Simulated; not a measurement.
# Sr2F2Zn2Rb2, r2SCAN: a self-consistent calculation at fixed positions

Program: an electronic-structure code (development build), plane waves with its own PAW datasets. The cell is a known structure type with other elements put in, at an estimated volume. It was generated, and needn't be a real material.

## Input

Lengths are in Å, energies in eV and positions fractional. Keys for the starting density, mixing and convergence are left out.

```yaml
crystal:
  lattice:
    - [4.468368, 0.0, 0.0]
    - [0.0, 4.468368, 0.0]
    - [0.0, 0.0, 9.98779]
  atoms:
    - { symbol: Sr, position: [0.25, 0.25, 0.3424] }
    - { symbol: Sr, position: [0.75, 0.75, 0.6576] }
    - { symbol: F, position: [0.25, 0.75, 0.5] }
    - { symbol: F, position: [0.75, 0.25, 0.5] }
    - { symbol: Zn, position: [0.25, 0.75, 0.0] }
    - { symbol: Zn, position: [0.75, 0.25, 0.0] }
    - { symbol: Rb, position: [0.75, 0.75, 0.1642] }
    - { symbol: Rb, position: [0.25, 0.25, 0.8358] }
kpoints:
  mp_grid: { grid: [4, 4, 2], shift: [0.5, 0.5, 0.5] }
magnetization:
  spin_polarized: false
scf:
  occupations: { method: fermi_dirac }
  lower_state_search: "off"
hamiltonian:
  pseudopotentials: { kind: paw }
  xc: r2scan
basis:
  ecutwfc: 500
```

## Result

- Free energy: -21936.9434 eV per cell, -2742.1179 eV per atom (its zero depends on the PAW datasets)
- Energy extrapolated to zero smearing: -21936.8414 eV per cell
- Valence electrons: 76
- k-points at the start of the run: 3
- Spin: not polarised

Electrons near each atom are the smooth valence density's integral over a sphere (radii in Å: Sr 1.40, F 0.96, Zn 1.40, Rb 1.40). The spheres may overlap, only waves up to 11 Å⁻¹ are summed, and the values aren't ionic charges.

| Atom | Electrons |
|---|---|
| Sr 1 | 7.95 |
| Sr 2 | 7.95 |
| F 3 | 6.68 |
| F 4 | 6.68 |
| Zn 5 | 11.23 |
| Zn 6 | 11.23 |
| Rb 7 | 7.65 |
| Rb 8 | 7.65 |

Long-wave Fourier components of the smooth valence density, as its integral over the cell times exp(-iG·r), in electrons:

| h k l | d, Å | Re | Im |
|---|---|---|---|
| 0 0 1 | 9.988 | 8.05 | 0.00 |
| 0 0 2 | 4.994 | 22.2 | 0.00 |
| 0 1 1 | 4.079 | -0.70 | 0.00 |
| 0 1 -1 | 4.079 | 0.70 | 0.00 |
| 1 0 1 | 4.079 | -0.70 | 0.00 |
| 1 0 -1 | 4.079 | 0.70 | 0.00 |
| 0 1 2 | 3.330 | 17.5 | 0.00 |
| 0 1 -2 | 3.330 | -17.5 | 0.00 |
| 1 0 2 | 3.330 | 17.5 | 0.00 |
| 1 0 -2 | 3.330 | -17.5 | 0.00 |
| 0 0 3 | 3.329 | 6.55 | 0.00 |
| 1 1 0 | 3.160 | 10.2 | 0.00 |
| 1 -1 0 | 3.160 | -10.2 | 0.00 |
| 1 1 1 | 3.013 | 6.61 | 0.00 |

This state isn't known to be the ground state.
